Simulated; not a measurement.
# Ni4Ge4Ba2, r2SCAN with spin-orbit coupling: a self-consistent calculation at fixed positions

Program: an electronic-structure code (development build), plane waves with its own PAW datasets. The cell is a known structure type with other elements put in, at an estimated volume. It was generated, and needn't be a real material.

## Input

Lengths are in Å, energies in eV and positions fractional. Keys for the starting density, mixing and convergence are left out.

```yaml
crystal:
  lattice:
    - [3.292302, 2.709818, 0.0]
    - [3.292302, -2.709818, 0.0]
    - [0.0, 0.0, -11.47747]
  atoms:
    - { symbol: Ni, position: [0.2038, 0.2038, 0.0] }
    - { symbol: Ni, position: [0.7962, 0.7962, 0.5] }
    - { symbol: Ni, position: [0.7962, 0.7962, 0.0] }
    - { symbol: Ni, position: [0.2038, 0.2038, 0.5] }
    - { symbol: Ge, position: [0.3117, 0.6883, 0.432] }
    - { symbol: Ge, position: [0.6883, 0.3117, 0.932] }
    - { symbol: Ge, position: [0.6883, 0.3117, 0.568] }
    - { symbol: Ge, position: [0.3117, 0.6883, 0.068] }
    - { symbol: Ba, position: [0.2027, 0.7973, 0.75] }
    - { symbol: Ba, position: [0.7973, 0.2027, 0.25] }
kpoints:
  mp_grid: { grid: [4, 4, 2], shift: [0.5, 0.5, 0.0] }
magnetization:
  noncollinear: true
  spin_orbit: true
scf:
  occupations: { method: fermi_dirac }
hamiltonian:
  pseudopotentials: { kind: paw_fr }
  xc: r2scan
basis:
  ecutwfc: 500
```

## Result

- Free energy: -52482.9910 eV per cell, -5248.2991 eV per atom (its zero depends on the PAW datasets)
- Energy extrapolated to zero smearing: -52482.9258 eV per cell
- Valence electrons: 148
- k-points at the start of the run: 12
- Spin: spinor wavefunctions, with every site's spin moment under 0.01 μB

Electrons near each atom are the smooth valence density's integral over a sphere (radii in Å: Ni 1.38, Ge 1.40, Ba 1.40). The spheres may overlap, only waves up to 11 Å⁻¹ are summed, and the values aren't ionic charges.

| Atom | Electrons |
|---|---|
| Ni 1 | 17.94 |
| Ni 2 | 17.94 |
| Ni 3 | 17.94 |
| Ni 4 | 17.94 |
| Ge 5 | 13.36 |
| Ge 6 | 13.36 |
| Ge 7 | 13.36 |
| Ge 8 | 13.36 |
| Ba 9 | 7.38 |
| Ba 10 | 7.38 |

Long-wave Fourier components of the smooth valence density, as the integral over the cell of the density times exp(-iG·r), in electrons:

| h k l | d, Å | Re | Im |
|---|---|---|---|
| 0 0 2 | 5.739 | 84.9 | 0.00 |
| 0 1 0 | 4.184 | 3.76 | 0.00 |
| 1 0 0 | 4.184 | 3.76 | 0.00 |
| 0 1 1 | 3.931 | 7.36 | 0.00 |
| 0 1 -1 | 3.931 | -7.36 | 0.00 |
| 1 0 1 | 3.931 | -7.36 | 0.00 |
| 1 0 -1 | 3.931 | 7.36 | 0.00 |
| 0 1 2 | 3.381 | 3.90 | 0.00 |
| 0 1 -2 | 3.381 | 3.90 | 0.00 |
| 1 0 2 | 3.381 | 3.90 | 0.00 |
| 1 0 -2 | 3.381 | 3.90 | 0.00 |
| 1 1 0 | 3.292 | 1.33 | 0.00 |
| 0 0 4 | 2.869 | 54.0 | 0.00 |
| 1 1 2 | 2.856 | -26.3 | 0.00 |

This state isn't known to be the ground state.
